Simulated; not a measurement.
# Co2V4O8, r2SCAN: a self-consistent calculation at fixed positions

Program: an electronic-structure code (development build), plane waves with its own PAW datasets. The cell is a known structure type with other elements put in, at an estimated volume. It was generated, and needn't be a real material.

## Input

Lengths are in Å, energies in eV and positions fractional. Keys for the starting density, mixing and convergence are left out.

```yaml
crystal:
  lattice:
    - [0.0, 3.99619393, 3.99619393]
    - [3.99619393, 0.0, 3.99619393]
    - [3.99619393, 3.99619393, 0.0]
  atoms:
    - { symbol: Co, position: [0.125, 0.125, 0.125] }
    - { symbol: Co, position: [0.875, 0.875, 0.875] }
    - { symbol: V, position: [0.5, 0.5, 0.5] }
    - { symbol: V, position: [0.0, 0.5, 0.5] }
    - { symbol: V, position: [0.5, 0.5, 0.0] }
    - { symbol: V, position: [0.5, 0.0, 0.5] }
    - { symbol: O, position: [0.2639, 0.2639, 0.2639] }
    - { symbol: O, position: [0.2917, 0.7361, 0.7361] }
    - { symbol: O, position: [0.2639, 0.2639, 0.7083] }
    - { symbol: O, position: [0.7361, 0.2917, 0.7361] }
    - { symbol: O, position: [0.7083, 0.2639, 0.2639] }
    - { symbol: O, position: [0.7361, 0.7361, 0.7361] }
    - { symbol: O, position: [0.2639, 0.7083, 0.2639] }
    - { symbol: O, position: [0.7361, 0.7361, 0.2917] }
kpoints:
  mp_grid: { grid: [4, 4, 4], shift: [0.0, 0.0, 0.0] }
magnetization:
  spin_polarized: false
scf:
  occupations: { method: fermi_dirac, width: 0.0154 }
  lower_state_search: "off"
hamiltonian:
  pseudopotentials: { kind: paw }
  xc: r2scan
basis:
  ecutwfc: 500
```

## Result

- Free energy: -26483.8404 eV per cell, -1891.7029 eV per atom (its zero depends on the PAW datasets)
- Energy extrapolated to zero smearing: -26483.8305 eV per cell
- Valence electrons: 134
- k-points at the start of the run: 8
- Spin: not polarised

Electrons near each atom are the smooth valence density's integral over a sphere (radii in Å: Co 1.39, V 1.40, O 0.95). The spheres may overlap, only waves up to 11 Å⁻¹ are summed, and the values aren't ionic charges.

| Atom | Electrons |
|---|---|
| Co 1 | 17.16 |
| Co 2 | 17.16 |
| V 3 | 13.98 |
| V 4 | 13.98 |
| V 5 | 13.98 |
| V 6 | 13.98 |
| O 7 | 5.92 |
| O 8 | 5.92 |
| O 9 | 5.92 |
| O 10 | 5.92 |
| O 11 | 5.92 |
| O 12 | 5.92 |
| O 13 | 5.92 |
| O 14 | 5.92 |

Long-wave Fourier components of the smooth valence density, as its integral over the cell times exp(-iG·r), in electrons:

| h k l | d, Å | Re | Im |
|---|---|---|---|
| 0 0 1 | 4.614 | -5.53 | 0.00 |
| 0 1 0 | 4.614 | -5.53 | 0.00 |
| 1 0 0 | 4.614 | -5.53 | 0.00 |
| 1 1 1 | 4.614 | 5.53 | 0.00 |
| 0 1 -1 | 2.826 | 25.4 | 0.00 |
| 1 0 -1 | 2.826 | 25.4 | 0.00 |
| 1 1 2 | 2.826 | -25.4 | 0.00 |
| 1 2 1 | 2.826 | -25.4 | 0.00 |
| 1 -1 0 | 2.826 | 25.4 | 0.00 |
| 2 1 1 | 2.826 | -25.4 | 0.00 |
| 1 1 -1 | 2.410 | 28.3 | 0.00 |
| 1 2 0 | 2.410 | -28.3 | 0.00 |
| 2 1 0 | 2.410 | -28.3 | 0.00 |
| 2 2 1 | 2.410 | -28.3 | 0.00 |

This state isn't known to be the ground state.
